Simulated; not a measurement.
# Tl4Pd2Sr2, revPBE: a self-consistent calculation at fixed positions

Program: an electronic-structure code (development build), plane waves with its own PAW datasets. The cell is strained, with displaced atoms. It was generated, and needn't be a real material.

## Input

Lengths are in Å, energies in eV and positions fractional. Keys for the starting density, mixing and convergence are left out.

```yaml
crystal:
  lattice:
    - [4.576089, 0.040683, -0.068414]
    - [2.238241, -5.568158, 0.095939]
    - [0.123985, 0.192664, -8.148162]
  atoms:
    - { symbol: Tl, position: [0.204391, 0.665593, 0.442491] }
    - { symbol: Tl, position: [0.864466, 0.24996, 0.927359] }
    - { symbol: Tl, position: [0.842912, 0.348046, 0.51694] }
    - { symbol: Tl, position: [0.113058, 0.705993, 0.037103] }
    - { symbol: Pd, position: [0.321895, 0.409636, 0.757295] }
    - { symbol: Pd, position: [0.740269, 0.542605, 0.195913] }
    - { symbol: Sr, position: [0.438634, 0.095981, 0.24546] }
    - { symbol: Sr, position: [0.542135, 0.860316, 0.710509] }
kpoints:
  mp_grid: { grid: [4, 3, 3], shift: [0.5, 0.5, 0.5] }
magnetization:
  spin_polarized: false
scf:
  occupations: { method: fermi_dirac, width: 0.0986 }
  lower_state_search: "off"
hamiltonian:
  pseudopotentials: { kind: paw }
  xc: revpbe
basis:
  ecutwfc: 420
```

## Result

- Free energy: -66876.1497 eV per cell, -8359.5187 eV per atom (its zero depends on the PAW datasets)
- Energy extrapolated to zero smearing: -66876.0830 eV per cell
- Valence electrons: 108
- k-points at the start of the run: 18
- Spin: not polarised

Electrons near each atom are the smooth valence density's integral over a sphere (radii in Å: Tl 1.40, Pd 1.40, Sr 1.40). The spheres may overlap, only waves up to 11 Å⁻¹ are summed, and the values aren't ionic charges.

| Atom | Electrons |
|---|---|
| Tl 1 | 11.39 |
| Tl 2 | 11.38 |
| Tl 3 | 11.39 |
| Tl 4 | 11.39 |
| Pd 5 | 17.27 |
| Pd 6 | 17.34 |
| Sr 7 | 8.03 |
| Sr 8 | 8.05 |

Long-wave Fourier components of the smooth valence density, as its integral over the cell times exp(-iG·r), in electrons:

| h k l | d, Å | Re | Im |
|---|---|---|---|
| 0 0 1 | 8.139 | 3.83 | 0.25 |
| 0 1 0 | 5.583 | -31.9 | -2.70 |
| 0 1 -1 | 4.707 | -11.8 | -1.42 |
| 0 1 1 | 4.507 | 14.3 | 1.34 |
| 1 0 0 | 4.258 | 1.67 | 0.44 |
| 1 1 0 | 4.208 | 4.55 | -1.69 |
| 0 0 2 | 4.069 | -7.58 | -3.77 |
| 1 0 1 | 3.845 | 18.8 | -0.14 |
| 1 1 1 | 3.753 | -13.6 | 4.02 |
| 1 1 -1 | 3.723 | 14.9 | -0.79 |
| 1 0 -1 | 3.704 | -8.60 | 8.99 |
| 0 1 -2 | 3.364 | -4.46 | 0.17 |
| 0 1 2 | 3.218 | 11.8 | 8.42 |
| 1 0 2 | 3.011 | 34.9 | 5.97 |

This state isn't known to be the ground state.
